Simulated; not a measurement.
# HgSnCu2S4, PBEsol +U with spin-orbit coupling: a self-consistent calculation at fixed positions

Program: an electronic-structure code (development build), plane waves with its own PAW datasets. The cell matches entry 2312276 of the Crystallography Open Database, at 1.032 times its volume per atom.

## Input

Lengths are in Å, energies in eV and positions fractional. Keys for the starting density, mixing and convergence are left out.

```yaml
crystal:
  lattice:
    - [0.0, 5.639143, 0.0]
    - [5.639143, 0.0, 0.0]
    - [2.819571, 2.819571, -5.48775]
  atoms:
    - { symbol: Hg, position: [0.0, 0.0, 0.0] }
    - { symbol: Sn, position: [0.5, 0.5, 0.0] }
    - { symbol: Cu, position: [0.25, 0.75, 0.5], spin: 1, spin_axis: [0.41565, 0.41565, -0.80899] }
    - { symbol: Cu, position: [0.75, 0.25, 0.5], spin: 1, spin_axis: [0.41565, 0.41565, -0.80899] }
    - { symbol: S, position: [0.60342, 0.60342, 0.27356] }
    - { symbol: S, position: [0.39658, 0.87698, 0.72644] }
    - { symbol: S, position: [0.12302, 0.12302, 0.27356] }
    - { symbol: S, position: [0.87698, 0.39658, 0.72644] }
kpoints:
  mp_grid: { grid: [4, 4, 4], shift: [0.0, 0.0, 0.0] }
magnetization:
  noncollinear: true
  spin_orbit: true
scf:
  occupations: { method: fermi_dirac }
hamiltonian:
  pseudopotentials: { kind: paw_fr }
  xc: pbesol
  hubbard:
    projectors: all-electron-ortho-atomic
    sites: [{ species: Cu, l: d, u_eff: 2.83 }]
basis:
  ecutwfc: 420
```

## Result

- Free energy: -36379.5578 eV per cell, -4547.4447 eV per atom (its zero depends on the PAW datasets)
- Energy extrapolated to zero smearing: -36379.5517 eV per cell
- Valence electrons: 96
- k-points at the start of the run: 36
- Spin: spinor wavefunctions, with every site's spin moment under 0.01 μB

Electrons near each atom are the smooth valence density's integral over a sphere (radii in Å: Hg 1.40, Sn 1.40, Cu 1.40, S 1.32). The spheres may overlap, only waves up to 11 Å⁻¹ are summed, and the values aren't ionic charges.

| Atom | Electrons |
|---|---|
| Hg 1 | 18.57 |
| Sn 2 | 12.33 |
| Cu 3 | 18.62 |
| Cu 4 | 18.62 |
| S 5 | 5.36 |
| S 6 | 5.36 |
| S 7 | 5.36 |
| S 8 | 5.36 |

Eigenvalues of the Hubbard occupation matrices (spin and orbital together):

- Cu 3 3d: 0.97 0.97 0.98 0.98 0.98 0.98 0.99 0.99 0.99 0.99
- Cu 4 3d: 0.97 0.97 0.98 0.98 0.98 0.98 0.99 0.99 0.99 0.99

Long-wave Fourier components of the smooth valence density, as its integral over the cell times exp(-iG·r), in electrons:

| h k l | d, Å | Re | Im |
|---|---|---|---|
| 0 0 1 | 5.488 | -9.00 | 0.00 |
| 0 1 0 | 5.016 | 4.84 | 0.00 |
| 1 0 0 | 5.016 | 4.84 | 0.00 |
| 0 1 1 | 5.016 | 4.84 | 0.00 |
| 1 0 1 | 5.016 | 4.84 | 0.00 |
| 1 -1 0 | 3.987 | -7.50 | 0.00 |
| 1 1 1 | 3.987 | -7.50 | 0.00 |
| 1 1 0 | 3.226 | 51.8 | -11.5 |
| 1 -1 1 | 3.226 | 51.8 | -11.5 |
| 1 -1 -1 | 3.226 | 51.8 | 11.5 |
| 1 1 2 | 3.226 | 51.8 | 11.5 |
| 0 1 -1 | 3.069 | 5.09 | 0.00 |
| 1 0 -1 | 3.069 | 5.09 | 0.00 |
| 0 1 2 | 3.069 | 5.09 | 0.00 |

This state isn't known to be the ground state.
